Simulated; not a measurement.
# SmBa2SbO6, PBE: a self-consistent calculation at fixed positions

Program: an electronic-structure code (development build), plane waves with its own PAW datasets. The cell is strained, with displaced atoms. It was generated, and needn't be a real material.

## Input

Lengths are in Å, energies in eV and positions fractional. Keys for the starting density, mixing and convergence are left out.

```yaml
crystal:
  lattice:
    - [0.040395, 4.330474, 4.233015]
    - [4.294026, 0.011497, 4.261913]
    - [4.273138, 4.338484, 0.032385]
  atoms:
    - { symbol: Sm, position: [0.505131, 0.501017, 0.495573] }
    - { symbol: Ba, position: [0.245217, 0.251312, 0.252598] }
    - { symbol: Ba, position: [0.752435, 0.761532, 0.748191] }
    - { symbol: Sb, position: [0.9942, 0.003782, 0.005738] }
    - { symbol: O, position: [0.771075, 0.230434, 0.237831] }
    - { symbol: O, position: [0.234108, 0.766701, 0.235143] }
    - { symbol: O, position: [0.242164, 0.760183, 0.766614] }
    - { symbol: O, position: [0.767589, 0.228321, 0.759736] }
    - { symbol: O, position: [0.236718, 0.236287, 0.766841] }
    - { symbol: O, position: [0.761222, 0.769778, 0.23795] }
kpoints:
  mp_grid: { grid: [4, 4, 4], shift: [0.0, 0.5, 0.0] }
magnetization:
  spin_polarized: false
scf:
  occupations: { method: fermi_dirac }
  lower_state_search: "off"
hamiltonian:
  pseudopotentials: { kind: paw }
  xc: pbe
basis:
  ecutwfc: 420
```

## Result

- Free energy: -30038.8834 eV per cell, -3003.8883 eV per atom (its zero depends on the PAW datasets)
- Energy extrapolated to zero smearing: -30038.4624 eV per cell
- Valence electrons: 87
- k-points at the start of the run: 32
- Spin: not polarised

Electrons near each atom are the smooth valence density's integral over a sphere (radii in Å: Sm 1.40, Ba 1.40, Sb 1.40, O 0.95). The spheres may overlap, only waves up to 11 Å⁻¹ are summed, and the values aren't ionic charges.

| Atom | Electrons |
|---|---|
| Sm 1 | 13.95 |
| Ba 2 | 7.35 |
| Ba 3 | 7.35 |
| Sb 4 | 13.85 |
| O 5 | 5.73 |
| O 6 | 5.68 |
| O 7 | 5.67 |
| O 8 | 5.68 |
| O 9 | 5.70 |
| O 10 | 5.72 |

Long-wave Fourier components of the smooth valence density, as its integral over the cell times exp(-iG·r), in electrons:

| h k l | d, Å | Re | Im |
|---|---|---|---|
| 1 1 1 | 4.968 | 1.64 | -0.16 |
| 0 1 0 | 4.950 | 3.39 | -0.17 |
| 0 0 1 | 4.917 | 2.12 | -0.75 |
| 1 0 0 | 4.905 | 2.75 | 0.74 |
| 1 0 1 | 4.329 | 21.9 | -0.91 |
| 0 1 1 | 4.263 | 21.9 | -0.12 |
| 1 1 0 | 4.231 | 21.9 | 0.18 |
| 1 1 2 | 3.044 | 15.6 | -1.05 |
| 1 -1 0 | 3.030 | 15.7 | 1.70 |
| 2 1 1 | 3.027 | 15.5 | -1.08 |
| 1 2 1 | 3.025 | 15.6 | -0.32 |
| 0 1 -1 | 3.025 | 15.6 | -0.02 |
| 1 0 -1 | 2.982 | 15.2 | 0.03 |
| 2 1 2 | 2.608 | -0.06 | -0.24 |

This state isn't known to be the ground state.
